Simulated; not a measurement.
# PdCl2Ag2, PBE +U with spin-orbit coupling: a self-consistent calculation at fixed positions

Program: an electronic-structure code (development build), plane waves with its own PAW datasets. The cell is a known structure type with other elements put in, at an estimated volume. It was generated, and needn't be a real material.

## Input

Lengths are in Å, energies in eV and positions fractional. Keys for the starting density, mixing and convergence are left out.

```yaml
crystal:
  lattice:
    - [0.0, 3.503042, 0.0]
    - [5.304849, 0.0, 0.0]
    - [2.652424, 1.751521, -5.763231]
  atoms:
    - { symbol: Pd, position: [0.0, 0.0, 0.0], spin: 1, spin_axis: [0.0, 1.0, 0.0] }
    - { symbol: Cl, position: [0.3627, 0.8627, 0.2746] }
    - { symbol: Cl, position: [0.6373, 0.1373, 0.7254] }
    - { symbol: Ag, position: [0.35758, 0.35758, 0.28484] }
    - { symbol: Ag, position: [0.64242, 0.64242, 0.71516] }
kpoints:
  mp_grid: { grid: [5, 4, 3], shift: [0.5, 0.0, 0.5] }
magnetization:
  noncollinear: true
  spin_orbit: true
scf:
  occupations: { method: fermi_dirac }
hamiltonian:
  pseudopotentials: { kind: paw_fr }
  xc: pbe
  hubbard:
    projectors: all-electron-ortho-atomic
    sites: [{ species: Pd, l: d, u_eff: 3.85 }]
basis:
  ecutwfc: 420
```

## Result

- Free energy: -24318.0808 eV per cell, -4863.6162 eV per atom (its zero depends on the PAW datasets)
- Energy extrapolated to zero smearing: -24318.0520 eV per cell
- Valence electrons: 70
- k-points at the start of the run: 31
- Spin: spinor wavefunctions
- Total spin moment of the cell: about (0.0, 0.7, 0.0) μB

Electrons near each atom are the smooth valence density's integral over a sphere (radii in Å: Pd 1.40, Cl 1.28, Ag 1.40). The spheres may overlap, only waves up to 11 Å⁻¹ are summed, and the values aren't ionic charges. The spin moments are the program's own, under a smooth weight round each atom that overlaps its neighbours', so an atom can show some of a neighbour's spin and they needn't add up to the total.

| Atom | Electrons | Spin moment (x, y, z), μB |
|---|---|---|
| Pd 1 | 17.44 | 0.00, 0.43, 0.01 |
| Cl 2 | 6.32 | 0.00, 0.10, 0.00 |
| Cl 3 | 6.32 | 0.00, 0.10, 0.00 |
| Ag 4 | 17.83 | 0.00, 0.00, 0.00 |
| Ag 5 | 17.83 | 0.00, 0.00, 0.00 |

Eigenvalues of the Hubbard occupation matrices (spin and orbital together):

- Pd 1 4d: 0.52 0.96 0.96 0.96 0.99 0.99 0.99 0.99 0.99 0.99

Long-wave Fourier components of the smooth valence density, as its integral over the cell times exp(-iG·r), in electrons:

| h k l | d, Å | Re | Im |
|---|---|---|---|
| 0 0 1 | 5.763 | 6.81 | 0.00 |
| 0 1 0 | 4.819 | 1.95 | 0.00 |
| 0 1 1 | 4.819 | 1.95 | 0.00 |
| 1 0 0 | 3.352 | -9.48 | 0.00 |
| 1 0 1 | 3.352 | -9.48 | 0.00 |
| 0 1 2 | 3.112 | 29.0 | 0.00 |
| 0 1 -1 | 3.112 | 29.0 | 0.00 |
| 1 -1 0 | 2.923 | 29.6 | 0.00 |
| 1 1 1 | 2.923 | 29.6 | 0.00 |
| 0 0 2 | 2.882 | -17.1 | 0.00 |
| 0 2 1 | 2.652 | 39.1 | 0.00 |
| 1 1 0 | 2.607 | 6.32 | 0.00 |
| 1 1 2 | 2.607 | 6.32 | 0.00 |
| 1 -1 1 | 2.607 | 6.32 | 0.00 |

This state isn't known to be the ground state.
